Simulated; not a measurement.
# Ni3Be3As3, a composed functional: a self-consistent calculation at fixed positions

Program: an electronic-structure code (development build), plane waves with its own PAW datasets. The cell is a known structure type with other elements put in, at an estimated volume. It was generated, and needn't be a real material.

## Input

Lengths are in Å, energies in eV and positions fractional. Keys for the starting density, mixing and convergence are left out.

```yaml
crystal:
  lattice:
    - [5.98513617, 0.0, 0.0]
    - [-2.99256859, 5.18328329, 0.0]
    - [0.0, 0.0, 3.58401992]
  atoms:
    - { symbol: Ni, position: [0.2515, 0.0, 0.0] }
    - { symbol: Ni, position: [0.7485, 0.7485, 0.0] }
    - { symbol: Ni, position: [0.0, 0.2515, 0.0] }
    - { symbol: Be, position: [0.5729, 0.0, 0.5] }
    - { symbol: Be, position: [0.4271, 0.4271, 0.5] }
    - { symbol: Be, position: [0.0, 0.5729, 0.5] }
    - { symbol: As, position: [0.0, 0.0, 0.5] }
    - { symbol: As, position: [0.3333, 0.6667, 0.0] }
    - { symbol: As, position: [0.6667, 0.3333, 0.0] }
kpoints:
  mp_grid: { grid: [4, 4, 5], shift: [0.0, 0.0, 0.0] }
magnetization:
  spin_polarized: false
scf:
  occupations: { method: fermi_dirac }
  lower_state_search: "off"
hamiltonian:
  pseudopotentials: { kind: paw }
  xc:
    exchange: { pbe: { weight: 1.0, kappa: 0.929, mu: 0.152 } }
    correlation: lda
basis:
  ecutwfc: 420
```

## Result

- Free energy: -32388.6395 eV per cell, -3598.7377 eV per atom (its zero depends on the PAW datasets)
- Energy extrapolated to zero smearing: -32388.5917 eV per cell
- Valence electrons: 105
- k-points at the start of the run: 21
- Spin: not polarised

Electrons near each atom are the smooth valence density's integral over a sphere (radii in Å: Ni 1.38, Be 1.31, As 1.40). The spheres may overlap, only waves up to 11 Å⁻¹ are summed, and the values aren't ionic charges.

| Atom | Electrons |
|---|---|
| Ni 1 | 18.20 |
| Ni 2 | 18.19 |
| Ni 3 | 18.20 |
| Be 4 | 1.63 |
| Be 5 | 1.63 |
| Be 6 | 1.63 |
| As 7 | 14.64 |
| As 8 | 14.59 |
| As 9 | 14.59 |

Long-wave Fourier components of the smooth valence density, as its integral over the cell times exp(-iG·r), in electrons:

| h k l | d, Å | Re | Im |
|---|---|---|---|
| 1 0 0 | 5.183 | 14.9 | 0.00 |
| 0 1 0 | 5.183 | 14.9 | 0.00 |
| 1 -1 0 | 5.183 | 14.9 | 0.00 |
| 0 0 1 | 3.584 | 53.1 | 0.00 |
| 1 1 0 | 2.993 | 15.7 | -26.8 |
| 2 -1 0 | 2.993 | 15.7 | 26.8 |
| 1 -2 0 | 2.993 | 15.7 | -26.8 |
| 0 1 1 | 2.948 | -6.28 | 0.00 |
| 0 1 -1 | 2.948 | -6.28 | 0.00 |
| 1 0 1 | 2.948 | -6.28 | 0.00 |
| 1 0 -1 | 2.948 | -6.28 | 0.00 |
| 1 -1 1 | 2.948 | -6.30 | 0.00 |
| 1 -1 -1 | 2.948 | -6.30 | 0.00 |
| 2 0 0 | 2.592 | -12.1 | 0.00 |

This state isn't known to be the ground state.
